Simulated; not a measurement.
# SSc, revPBE: a self-consistent calculation at fixed positions

Program: an electronic-structure code (development build), plane waves with its own PAW datasets. The cell is a known structure type with other elements put in, at an estimated volume. It was generated, and needn't be a real material.

## Input

Lengths are in Å, energies in eV and positions fractional. Keys for the starting density, mixing and convergence are left out.

```yaml
crystal:
  lattice:
    - [0.0, 2.639387, 2.639387]
    - [2.639387, 0.0, 2.639387]
    - [2.639387, 2.639387, 0.0]
  atoms:
    - { symbol: S, position: [0.5, 0.5, 0.5] }
    - { symbol: Sc, position: [0.0, 0.0, 0.0] }
kpoints:
  mp_grid: { grid: [6, 6, 6], shift: [0.0, 0.0, 0.0] }
magnetization:
  spin_polarized: false
scf:
  occupations: { method: fermi_dirac, width: 0.1196 }
  lower_state_search: "off"
hamiltonian:
  pseudopotentials: { kind: paw }
  xc: revpbe
basis:
  ecutwfc: 420
```

## Result

- Free energy: -3047.1598 eV per cell, -1523.5799 eV per atom (its zero depends on the PAW datasets)
- Energy extrapolated to zero smearing: -3047.1365 eV per cell
- Valence electrons: 17
- k-points at the start of the run: 16
- Spin: not polarised

Electrons near each atom are the smooth valence density's integral over a sphere (radii in Å: S 1.32, Sc 1.40). The spheres may overlap, only waves up to 11 Å⁻¹ are summed, and the values aren't ionic charges.

| Atom | Electrons |
|---|---|
| S 1 | 5.52 |
| Sc 2 | 9.59 |

Long-wave Fourier components of the smooth valence density, as its integral over the cell times exp(-iG·r), in electrons:

| h k l | d, Å | Re | Im |
|---|---|---|---|
| 0 0 1 | 3.048 | 3.68 | 0.00 |
| 0 1 0 | 3.048 | 3.68 | 0.00 |
| 1 0 0 | 3.048 | 3.68 | 0.00 |
| 1 1 1 | 3.048 | 3.68 | 0.00 |
| 0 1 1 | 2.639 | 7.68 | 0.00 |
| 1 0 1 | 2.639 | 7.68 | 0.00 |
| 1 1 0 | 2.639 | 7.68 | 0.00 |
| 0 1 -1 | 1.866 | 4.24 | 0.00 |
| 1 0 -1 | 1.866 | 4.24 | 0.00 |
| 1 1 2 | 1.866 | 4.24 | 0.00 |
| 1 -1 0 | 1.866 | 4.24 | 0.00 |
| 1 2 1 | 1.866 | 4.24 | 0.00 |
| 2 1 1 | 1.866 | 4.24 | 0.00 |
| 0 1 2 | 1.592 | 2.71 | 0.00 |

This state isn't known to be the ground state.
